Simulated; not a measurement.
# O12Ti4Fe4, PBE +U: a self-consistent calculation at fixed positions

Program: an electronic-structure code (development build), plane waves with its own PAW datasets. The cell matches entry 1539090 of the Crystallography Open Database, at 1.046 times its volume per atom.

## Input

Lengths are in Å, energies in eV and positions fractional. Keys for the starting density, mixing and convergence are left out.

```yaml
crystal:
  lattice:
    - [5.62196122, 0.0, 0.0]
    - [6.50058301, 9.17431386, 0.0]
    - [3.2502915, 1.6804771, 4.26825428]
  atoms:
    - { symbol: O, position: [0.555, 0.48, 0.235], spin: 0.0 }
    - { symbol: O, position: [0.555, 0.98, 0.235], spin: 0.0 }
    - { symbol: O, position: [0.235, 0.2775, 0.96], spin: 0.0 }
    - { symbol: O, position: [0.235, 0.7775, 0.96], spin: 0.0 }
    - { symbol: O, position: [0.96, 0.1175, 0.555], spin: 0.0 }
    - { symbol: O, position: [0.96, 0.6175, 0.555], spin: 0.0 }
    - { symbol: O, position: [0.445, 0.02, 0.765], spin: 0.0 }
    - { symbol: O, position: [0.445, 0.52, 0.765], spin: 0.0 }
    - { symbol: O, position: [0.765, 0.2225, 0.04], spin: 0.0 }
    - { symbol: O, position: [0.765, 0.7225, 0.04], spin: 0.0 }
    - { symbol: O, position: [0.04, 0.3825, 0.445], spin: 0.0 }
    - { symbol: O, position: [0.04, 0.8825, 0.445], spin: 0.0 }
    - { symbol: Ti, position: [0.142, 0.071, 0.142], spin: 1.0 }
    - { symbol: Ti, position: [0.142, 0.571, 0.142], spin: -1.0 }
    - { symbol: Ti, position: [0.858, 0.429, 0.858], spin: 1.0 }
    - { symbol: Ti, position: [0.858, 0.929, 0.858], spin: -1.0 }
    - { symbol: Fe, position: [0.358, 0.179, 0.358], spin: 4.0 }
    - { symbol: Fe, position: [0.358, 0.679, 0.358], spin: -4.0 }
    - { symbol: Fe, position: [0.642, 0.321, 0.642], spin: 4.0 }
    - { symbol: Fe, position: [0.642, 0.821, 0.642], spin: -4.0 }
kpoints:
  mp_grid: { grid: [4, 2, 4], shift: [0.5, 0.5, 0.5] }
magnetization:
  spin_polarized: true
scf:
  occupations: { method: fermi_dirac }
hamiltonian:
  pseudopotentials: { kind: paw }
  xc: pbe
  hubbard:
    projectors: atomic
    sites:
      - { species: Fe, l: d, u_eff: 6.02 }
      - { species: Ti, l: d, u_eff: 3.52 }
basis:
  ecutwfc: 420
```

## Result

- Free energy: -34720.3561 eV per cell, -1736.0178 eV per atom (its zero depends on the PAW datasets)
- Energy extrapolated to zero smearing: -34720.3561 eV per cell
- Valence electrons: 184
- k-points at the start of the run: 16
- Spin: collinear
- Total spin moment of the cell: about 0.0 μB

Electrons near each atom are the smooth valence density's integral over a sphere (radii in Å: O 0.95, Ti 1.40, Fe 1.40). The spheres may overlap, only waves up to 11 Å⁻¹ are summed, and the values aren't ionic charges. The spin moments are the program's own, from other spheres that don't overlap.

| Atom | Electrons | Spin moment, μB |
|---|---|---|
| O 1 | 5.72 | 0.00 |
| O 2 | 5.72 | 0.00 |
| O 3 | 5.72 | 0.01 |
| O 4 | 5.72 | -0.01 |
| O 5 | 5.72 | 0.01 |
| O 6 | 5.72 | -0.01 |
| O 7 | 5.72 | 0.00 |
| O 8 | 5.72 | 0.00 |
| O 9 | 5.72 | 0.01 |
| O 10 | 5.72 | -0.01 |
| O 11 | 5.72 | 0.01 |
| O 12 | 5.72 | -0.01 |
| Ti 13 | 11.38 | 0.01 |
| Ti 14 | 11.38 | -0.01 |
| Ti 15 | 11.38 | 0.01 |
| Ti 16 | 11.38 | -0.01 |
| Fe 17 | 15.46 | 3.41 |
| Fe 18 | 15.46 | -3.41 |
| Fe 19 | 15.46 | 3.41 |
| Fe 20 | 15.46 | -3.41 |

Long-wave Fourier components of the smooth valence density, as its integral over the cell times exp(-iG·r), in electrons:

| h k l | d, Å | Re | Im |
|---|---|---|---|
| 1 2 1 | 4.766 | 15.2 | 0.00 |
| 1 0 0 | 4.268 | -8.11 | 0.00 |
| 0 2 0 | 4.268 | -8.09 | 0.00 |
| 0 0 1 | 4.268 | -8.16 | 0.00 |
| 1 0 1 | 3.792 | -26.0 | 0.00 |
| 1 2 0 | 3.792 | -25.9 | 0.00 |
| 0 2 1 | 3.792 | -26.0 | 0.00 |
| 2 2 1 | 2.792 | -56.8 | 0.00 |
| 1 4 1 | 2.792 | -57.0 | 0.00 |
| 1 2 2 | 2.792 | -57.3 | 0.00 |
| 1 -2 0 | 2.582 | 43.4 | 0.00 |
| 1 0 -1 | 2.582 | 43.7 | 0.00 |
| 0 2 -1 | 2.582 | 43.4 | 0.00 |
| 2 4 1 | 2.409 | 2.04 | 0.00 |

This state isn't known to be the ground state.
